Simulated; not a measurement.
# NiSb, PBEsol: a self-consistent calculation at fixed positions

Program: an electronic-structure code (development build), plane waves with its own PAW datasets. The cell is a known structure type with other elements put in, at an estimated volume. It was generated, and needn't be a real material.

## Input

Lengths are in Å, energies in eV and positions fractional. Keys for the starting density, mixing and convergence are left out.

```yaml
crystal:
  lattice:
    - [0.0, 2.98845008, 2.98845008]
    - [2.98845008, 0.0, 2.98845008]
    - [2.98845008, 2.98845008, 0.0]
  atoms:
    - { symbol: Ni, position: [0.75, 0.75, 0.75] }
    - { symbol: Sb, position: [0.0, 0.0, 0.0] }
kpoints:
  mp_grid: { grid: [5, 5, 5], shift: [0.0, 0.0, 0.0] }
magnetization:
  spin_polarized: false
scf:
  occupations: { method: fermi_dirac, width: 0.0834 }
  lower_state_search: "off"
hamiltonian:
  pseudopotentials: { kind: paw }
  xc: pbesol
basis:
  ecutwfc: 420
```

## Result

- Free energy: -12212.2414 eV per cell, -6106.1207 eV per atom (its zero depends on the PAW datasets)
- Energy extrapolated to zero smearing: -12212.2087 eV per cell
- Valence electrons: 33
- k-points at the start of the run: 10
- Spin: not polarised

Electrons near each atom are the smooth valence density's integral over a sphere (radii in Å: Ni 1.38, Sb 1.40). The spheres may overlap, only waves up to 11 Å⁻¹ are summed, and the values aren't ionic charges.

| Atom | Electrons |
|---|---|
| Ni 1 | 17.52 |
| Sb 2 | 13.10 |

Long-wave Fourier components of the smooth valence density, as its integral over the cell times exp(-iG·r), in electrons:

| h k l | d, Å | Re | Im |
|---|---|---|---|
| 0 0 1 | 3.451 | 9.79 | 14.4 |
| 0 1 0 | 3.451 | 9.79 | 14.4 |
| 1 0 0 | 3.451 | 9.79 | 14.4 |
| 1 1 1 | 3.451 | 9.79 | -14.4 |
| 0 1 1 | 2.989 | -4.74 | 0.00 |
| 1 0 1 | 2.989 | -4.74 | 0.00 |
| 1 1 0 | 2.989 | -4.74 | 0.00 |
| 0 1 -1 | 2.113 | 17.2 | 0.00 |
| 1 0 -1 | 2.113 | 17.2 | 0.00 |
| 1 1 2 | 2.113 | 17.2 | 0.00 |
| 1 -1 0 | 2.113 | 17.2 | 0.00 |
| 1 2 1 | 2.113 | 17.2 | 0.00 |
| 2 1 1 | 2.113 | 17.2 | 0.00 |
| 0 1 2 | 1.802 | 5.10 | -9.53 |

This state isn't known to be the ground state.
